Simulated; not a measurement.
# CaSe, PBE: a self-consistent calculation at fixed positions

Program: an electronic-structure code (development build), plane waves with its own PAW datasets. The cell matches entry 9008607 of the Crystallography Open Database, at 0.993 times its volume per atom.

## Input

Lengths are in Å, energies in eV and positions fractional. Keys for the starting density, mixing and convergence are left out.

```yaml
crystal:
  lattice:
    - [0.0, 2.947652, 2.947652]
    - [2.947652, 0.0, 2.947652]
    - [2.947652, 2.947652, 0.0]
  atoms:
    - { symbol: Ca, position: [0.0, 0.0, 0.0] }
    - { symbol: Se, position: [0.5, 0.5, 0.5] }
kpoints:
  mp_grid: { grid: [5, 5, 5], shift: [0.0, 0.0, 0.0] }
magnetization:
  spin_polarized: false
scf:
  occupations: { method: fermi_dirac }
  lower_state_search: "off"
hamiltonian:
  pseudopotentials: { kind: paw }
  xc: pbe
basis:
  ecutwfc: 420
```

## Result

- Free energy: -7289.9912 eV per cell, -3644.9956 eV per atom (its zero depends on the PAW datasets)
- Energy extrapolated to zero smearing: -7289.9912 eV per cell
- Valence electrons: 26
- k-points at the start of the run: 10
- Spin: not polarised

Electrons near each atom are the smooth valence density's integral over a sphere (radii in Å: Ca 1.40, Se 1.40). The spheres may overlap, only waves up to 11 Å⁻¹ are summed, and the values aren't ionic charges.

| Atom | Electrons |
|---|---|
| Ca 1 | 8.47 |
| Se 2 | 15.13 |

Long-wave Fourier components of the smooth valence density, as its integral over the cell times exp(-iG·r), in electrons:

| h k l | d, Å | Re | Im |
|---|---|---|---|
| 0 0 1 | 3.404 | -5.67 | 0.00 |
| 0 1 0 | 3.404 | -5.67 | 0.00 |
| 1 0 0 | 3.404 | -5.67 | 0.00 |
| 1 1 1 | 3.404 | -5.67 | 0.00 |
| 0 1 1 | 2.948 | 16.4 | 0.00 |
| 1 0 1 | 2.948 | 16.4 | 0.00 |
| 1 1 0 | 2.948 | 16.4 | 0.00 |
| 0 1 -1 | 2.084 | 11.9 | 0.00 |
| 1 0 -1 | 2.084 | 11.9 | 0.00 |
| 1 1 2 | 2.084 | 11.9 | 0.00 |
| 1 2 1 | 2.084 | 11.9 | 0.00 |
| 1 -1 0 | 2.084 | 11.9 | 0.00 |
| 2 1 1 | 2.084 | 11.9 | 0.00 |
| 0 1 2 | 1.778 | -3.85 | 0.00 |

This state isn't known to be the ground state.
